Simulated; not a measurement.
# LaF, PBE: a self-consistent calculation at fixed positions

Program: an electronic-structure code (development build), plane waves with its own PAW datasets. The cell is a known structure type with other elements put in, then strained and with its atoms displaced. It was generated, and needn't be a real material.

## Input

Lengths are in Å, energies in eV and positions fractional. Keys for the starting density, mixing and convergence are left out.

```yaml
crystal:
  lattice:
    - [0.008667, 2.451258, 2.485978]
    - [2.526568, -0.02292, 2.517565]
    - [2.536113, 2.49239, -0.032465]
  atoms:
    - { symbol: La, position: [0.020563, 0.008724, 0.995446] }
    - { symbol: F, position: [0.51617, 0.488715, 0.49487] }
kpoints:
  mp_grid: { grid: [6, 6, 6], shift: [0.0, 0.5, 0.0] }
magnetization:
  spin_polarized: false
scf:
  occupations: { method: fermi_dirac }
  lower_state_search: "off"
hamiltonian:
  pseudopotentials: { kind: paw }
  xc: pbe
basis:
  ecutwfc: 420
```

## Result

- Free energy: -7060.1263 eV per cell, -3530.0631 eV per atom (its zero depends on the PAW datasets)
- Energy extrapolated to zero smearing: -7060.1197 eV per cell
- Valence electrons: 18
- k-points at the start of the run: 108
- Spin: not polarised

Electrons near each atom are the smooth valence density's integral over a sphere (radii in Å: La 1.40, F 0.96). The spheres may overlap, only waves up to 11 Å⁻¹ are summed, and the values aren't ionic charges.

| Atom | Electrons |
|---|---|
| La 1 | 8.52 |
| F 2 | 6.77 |

Long-wave Fourier components of the smooth valence density, as its integral over the cell times exp(-iG·r), in electrons:

| h k l | d, Å | Re | Im |
|---|---|---|---|
| 0 0 1 | 2.930 | -1.42 | -0.06 |
| 0 1 0 | 2.915 | -1.44 | -0.59 |
| 1 1 1 | 2.879 | -1.56 | -0.59 |
| 1 0 0 | 2.866 | -1.54 | 0.05 |
| 0 1 1 | 2.527 | 7.63 | 0.43 |
| 1 1 0 | 2.517 | 7.56 | -0.65 |
| 1 0 1 | 2.483 | 7.44 | -0.60 |
| 0 1 -1 | 1.791 | 4.36 | 0.07 |
| 1 0 -1 | 1.784 | 4.29 | -0.60 |
| 1 2 1 | 1.783 | 4.31 | 0.09 |
| 1 1 2 | 1.777 | 4.29 | 0.02 |
| 1 -1 0 | 1.765 | 4.17 | -0.66 |
| 2 1 1 | 1.745 | 4.08 | -0.54 |
| 1 1 -1 | 1.529 | -2.62 | 0.14 |

This state isn't known to be the ground state.
